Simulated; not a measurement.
# Br2O4S2, a composed functional: a self-consistent calculation at fixed positions

Program: an electronic-structure code (development build), plane waves with its own PAW datasets. The cell is a known structure type with other elements put in, at an estimated volume. It was generated, and needn't be a real material.

## Input

Lengths are in Å, energies in eV and positions fractional. Keys for the starting density, mixing and convergence are left out.

```yaml
crystal:
  lattice:
    - [4.036146, 0.0, 0.0]
    - [2.018073, -9.928172, 0.0]
    - [0.0, 0.0, -3.912289]
  atoms:
    - { symbol: Br, position: [0.18534, 0.62932, 0.75] }
    - { symbol: Br, position: [0.81466, 0.37068, 0.25] }
    - { symbol: O, position: [0.03554, 0.92892, 0.75] }
    - { symbol: O, position: [0.96446, 0.07108, 0.25] }
    - { symbol: S, position: [0.92182, 0.15636, 0.75] }
    - { symbol: S, position: [0.07818, 0.84364, 0.25] }
    - { symbol: O, position: [0.41922, 0.16156, 0.75] }
    - { symbol: O, position: [0.58078, 0.83844, 0.25] }
kpoints:
  mp_grid: { grid: [5, 2, 5], shift: [0.0, 0.5, 0.0] }
magnetization:
  spin_polarized: false
scf:
  occupations: { method: fermi_dirac }
  lower_state_search: "off"
hamiltonian:
  pseudopotentials: { kind: paw }
  xc: { exchange: rpbe, correlation: lda }
total_charge: -1
basis:
  ecutwfc: 420
```

## Result

- Free energy: -9794.3959 eV per cell, -1224.2995 eV per atom (its zero depends on the PAW datasets)
- Energy extrapolated to zero smearing: -9794.2714 eV per cell
- Valence electrons: 51
- k-points at the start of the run: 15
- Spin: not polarised

Electrons near each atom are the smooth valence density's integral over a sphere (radii in Å: Br 1.40, O 0.95, S 1.32). The spheres may overlap, only waves up to 11 Å⁻¹ are summed, and the values aren't ionic charges.

| Atom | Electrons |
|---|---|
| Br 1 | 6.00 |
| Br 2 | 6.00 |
| O 3 | 5.43 |
| O 4 | 5.43 |
| S 5 | 4.95 |
| S 6 | 4.95 |
| O 7 | 5.47 |
| O 8 | 5.47 |

Long-wave Fourier components of the smooth valence density, as its integral over the cell times exp(-iG·r), in electrons:

| h k l | d, Å | Re | Im |
|---|---|---|---|
| 0 1 0 | 9.928 | 13.9 | 0.00 |
| 0 2 0 | 4.964 | -1.77 | 0.00 |
| 1 0 0 | 3.955 | 10.0 | 0.00 |
| 1 1 0 | 3.955 | 10.0 | 0.00 |
| 0 1 1 | 3.640 | 3.60 | 0.00 |
| 0 1 -1 | 3.640 | -3.60 | 0.00 |
| 1 2 0 | 3.446 | 0.76 | 0.00 |
| 1 -1 0 | 3.446 | 0.76 | 0.00 |
| 0 3 0 | 3.309 | -7.26 | 0.00 |
| 0 2 1 | 3.073 | 11.4 | 0.00 |
| 0 2 -1 | 3.073 | -11.4 | 0.00 |
| 1 3 0 | 2.831 | 11.9 | 0.00 |
| 1 -2 0 | 2.831 | 11.9 | 0.00 |
| 1 0 1 | 2.781 | 8.46 | 0.00 |

This state isn't known to be the ground state.
